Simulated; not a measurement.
# Fe2Ti2O6, BLYP: a self-consistent calculation at fixed positions

Program: an electronic-structure code (development build), plane waves with its own PAW datasets. The cell is strained, with displaced atoms. It was generated, and needn't be a real material.

## Input

Lengths are in Å, energies in eV and positions fractional. Keys for the starting density, mixing and convergence are left out.

```yaml
crystal:
  lattice:
    - [2.678063, 4.535968, -0.071723]
    - [-2.634862, 4.511026, -0.061641]
    - [-0.023426, -3.084598, 4.785741]
  atoms:
    - { symbol: Fe, position: [0.284647, 0.323203, 0.877508] }
    - { symbol: Fe, position: [0.773707, 0.772112, 0.365982] }
    - { symbol: Ti, position: [0.993374, 0.012347, 0.981076] }
    - { symbol: Ti, position: [0.502741, 0.47815, 0.477336] }
    - { symbol: O, position: [0.125193, 0.378799, 0.183589] }
    - { symbol: O, position: [0.722371, 0.132187, 0.23572] }
    - { symbol: O, position: [0.34019, 0.738031, 0.197036] }
    - { symbol: O, position: [0.227107, 0.859853, 0.699135] }
    - { symbol: O, position: [0.858617, 0.625153, 0.723632] }
    - { symbol: O, position: [0.608431, 0.211503, 0.692733] }
kpoints:
  mp_grid: { grid: [4, 4, 4], shift: [0.5, 0.5, 0.0] }
magnetization:
  spin_polarized: false
scf:
  occupations: { method: methfessel_paxton, width: 0.0162 }
  lower_state_search: "off"
hamiltonian:
  pseudopotentials: { kind: paw }
  xc: blyp
basis:
  ecutwfc: 420
```

## Result

- Free energy: -17409.5169 eV per cell, -1740.9517 eV per atom (its zero depends on the PAW datasets)
- Energy extrapolated to zero smearing: -17409.5169 eV per cell
- Valence electrons: 92
- k-points at the start of the run: 32
- Spin: not polarised

Electrons near each atom are the smooth valence density's integral over a sphere (radii in Å: Fe 1.40, Ti 1.40, O 0.95). The spheres may overlap, only waves up to 11 Å⁻¹ are summed, and the values aren't ionic charges.

| Atom | Electrons |
|---|---|
| Fe 1 | 15.48 |
| Fe 2 | 15.33 |
| Ti 3 | 11.29 |
| Ti 4 | 11.60 |
| O 5 | 5.70 |
| O 6 | 5.65 |
| O 7 | 5.67 |
| O 8 | 5.61 |
| O 9 | 5.67 |
| O 10 | 5.67 |

Long-wave Fourier components of the smooth valence density, as its integral over the cell times exp(-iG·r), in electrons:

| h k l | d, Å | Re | Im |
|---|---|---|---|
| 0 0 1 | 4.740 | 0.67 | -0.79 |
| 1 0 0 | 4.354 | -0.95 | -0.12 |
| 1 1 -1 | 4.346 | 1.63 | 0.44 |
| 0 1 0 | 4.329 | -3.75 | -0.23 |
| 1 0 -1 | 3.894 | 0.97 | -19.0 |
| 0 1 -1 | 3.860 | -3.29 | -14.2 |
| 1 1 0 | 3.766 | -1.47 | 15.3 |
| 1 1 -2 | 2.835 | 20.7 | 15.0 |
| 1 0 1 | 2.789 | 23.1 | -17.6 |
| 0 1 1 | 2.788 | 17.7 | -15.8 |
| 1 -1 0 | 2.656 | 21.3 | 1.36 |
| 2 1 -1 | 2.632 | 21.6 | 1.78 |
| 1 2 -1 | 2.611 | 23.1 | -0.56 |
| 1 0 -2 | 2.439 | 3.00 | -1.28 |

This state isn't known to be the ground state.
